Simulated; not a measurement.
# BiF2N2H6, HSE06: a self-consistent calculation at fixed positions

Program: an electronic-structure code (development build), plane waves with its own PAW datasets. The system is an isolated atom, molecule or cluster in a periodic box.

## Input

Lengths are in Å, energies in eV and positions fractional. Keys for the starting density, mixing and convergence are left out.

```yaml
crystal:
  lattice:
    - [13.028132, 0.0, 0.0]
    - [0.0, 13.028132, 0.0]
    - [0.0, 0.0, 13.028132]
  atoms:
    - { symbol: Bi, position: [0.5, 0.5, 0.5] }
    - { symbol: F, position: [0.583879173, 0.583879173, 0.583879173] }
    - { symbol: F, position: [0.583879173, 0.416120827, 0.416120827] }
    - { symbol: "N", position: [0.407466368, 0.592533632, 0.407466368] }
    - { symbol: H, position: [0.361374056, 0.638625944, 0.45083286] }
    - { symbol: H, position: [0.45083286, 0.638625944, 0.361374056] }
    - { symbol: H, position: [0.361374056, 0.54916714, 0.361374056] }
    - { symbol: "N", position: [0.407466368, 0.407466368, 0.592533632] }
    - { symbol: H, position: [0.421013259, 0.421013259, 0.668445545] }
    - { symbol: H, position: [0.331554455, 0.421013259, 0.578986741] }
    - { symbol: H, position: [0.421013259, 0.331554455, 0.578986741] }
kpoints:
  mp_grid: { grid: [1, 1, 1], shift: [0, 0, 0] }
magnetization:
  spin_polarized: false
scf:
  occupations: { method: fermi_dirac }
hamiltonian:
  pseudopotentials: { kind: paw }
  xc: hse06
total_charge: 1
basis:
  ecutwfc: 420
```

## Result

- Free energy: -14873.4405 eV per cell, -1352.1310 eV per atom (its zero depends on the PAW datasets)
- Valence electrons: 44
- k-points at the start of the run: 1
- Spin: not polarised

Electrons near each atom are the smooth valence density's integral over a sphere (radii in Å: Bi 1.40, F 0.96, N 1.02, H 0.66). The spheres may overlap, only waves up to 11 Å⁻¹ are summed, and the values aren't ionic charges.

| Atom | Electrons |
|---|---|
| Bi 1 | 13.55 |
| F 2 | 6.79 |
| F 3 | 6.79 |
| N 4 | 5.61 |
| H 5 | 0.94 |
| H 6 | 0.94 |
| H 7 | 0.94 |
| N 8 | 5.61 |
| H 9 | 0.94 |
| H 10 | 0.94 |
| H 11 | 0.94 |

Long-wave Fourier components of the smooth valence density, as its integral over the cell times exp(-iG·r), in electrons:

| h k l | d, Å | Re | Im |
|---|---|---|---|
| 0 0 1 | 13.028 | -38.2 | -0.01 |
| 0 1 0 | 13.028 | -38.2 | 0.01 |
| 1 0 0 | 13.028 | -38.2 | -1.18 |
| 0 1 1 | 9.212 | 34.3 | 0.00 |
| 0 1 -1 | 9.212 | 32.3 | 0.00 |
| 1 0 1 | 9.212 | 33.3 | 0.57 |
| 1 0 -1 | 9.212 | 33.3 | 0.58 |
| 1 1 0 | 9.212 | 33.3 | 0.58 |
| 1 -1 0 | 9.212 | 33.3 | 0.57 |
| 1 1 1 | 7.522 | -29.9 | -4.41 |
| 1 1 -1 | 7.522 | -28.7 | 4.14 |
| 1 -1 1 | 7.522 | -28.6 | 4.18 |
| 1 -1 -1 | 7.522 | -29.9 | -4.41 |
| 0 0 2 | 6.514 | 23.7 | 0.01 |

This state isn't known to be the ground state.
